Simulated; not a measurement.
# Fe3AlF6, r2SCAN: a self-consistent calculation at fixed positions

Program: an electronic-structure code (development build), plane waves with its own PAW datasets. The cell is a known structure type with other elements put in, at an estimated volume. It was generated, and needn't be a real material.

## Input

Lengths are in Å, energies in eV and positions fractional. Keys for the starting density, mixing and convergence are left out.

```yaml
crystal:
  lattice:
    - [0.0, 3.695959, 3.695959]
    - [3.695959, 0.0, 3.695959]
    - [3.695959, 3.695959, 0.0]
  atoms:
    - { symbol: Fe, position: [0.75, 0.75, 0.75] }
    - { symbol: Fe, position: [0.25, 0.25, 0.25] }
    - { symbol: Fe, position: [0.0, 0.0, 0.0] }
    - { symbol: Al, position: [0.5, 0.5, 0.5] }
    - { symbol: F, position: [0.3067, 0.6933, 0.6933] }
    - { symbol: F, position: [0.6933, 0.3067, 0.6933] }
    - { symbol: F, position: [0.6933, 0.3067, 0.3067] }
    - { symbol: F, position: [0.3067, 0.6933, 0.3067] }
    - { symbol: F, position: [0.6933, 0.6933, 0.3067] }
    - { symbol: F, position: [0.3067, 0.3067, 0.6933] }
kpoints:
  mp_grid: { grid: [4, 4, 4], shift: [0.0, 0.0, 0.0] }
magnetization:
  spin_polarized: false
scf:
  occupations: { method: cold, width: 0.0611 }
  lower_state_search: "off"
hamiltonian:
  pseudopotentials: { kind: paw }
  xc: r2scan
basis:
  ecutwfc: 500
```

## Result

- Free energy: -18832.4027 eV per cell, -1883.2403 eV per atom (its zero depends on the PAW datasets)
- Energy extrapolated to zero smearing: -18832.3970 eV per cell
- Valence electrons: 93
- k-points at the start of the run: 8
- Spin: not polarised

Electrons near each atom are the smooth valence density's integral over a sphere (radii in Å: Fe 1.40, Al 1.40, F 0.96). The spheres may overlap, only waves up to 11 Å⁻¹ are summed, and the values aren't ionic charges.

| Atom | Electrons |
|---|---|
| Fe 1 | 14.89 |
| Fe 2 | 14.89 |
| Fe 3 | 15.02 |
| Al 4 | 17.54 |
| F 5 | 7.00 |
| F 6 | 7.00 |
| F 7 | 7.00 |
| F 8 | 7.00 |
| F 9 | 7.00 |
| F 10 | 7.00 |

Long-wave Fourier components of the smooth valence density, as its integral over the cell times exp(-iG·r), in electrons:

| h k l | d, Å | Re | Im |
|---|---|---|---|
| 1 1 1 | 4.268 | -1.13 | 0.00 |
| 0 0 1 | 4.268 | -1.13 | 0.00 |
| 0 1 0 | 4.268 | -1.13 | 0.00 |
| 1 0 0 | 4.268 | -1.13 | 0.00 |
| 0 1 1 | 3.696 | 3.24 | 0.00 |
| 1 0 1 | 3.696 | 3.24 | 0.00 |
| 1 1 0 | 3.696 | 3.24 | 0.00 |
| 1 1 2 | 2.613 | 26.8 | 0.00 |
| 1 2 1 | 2.613 | 26.8 | 0.00 |
| 1 -1 0 | 2.613 | 26.8 | 0.00 |
| 2 1 1 | 2.613 | 26.8 | 0.00 |
| 0 1 -1 | 2.613 | 26.8 | 0.00 |
| 1 0 -1 | 2.613 | 26.8 | 0.00 |
| 0 2 1 | 2.229 | 10.9 | 0.00 |

This state isn't known to be the ground state.
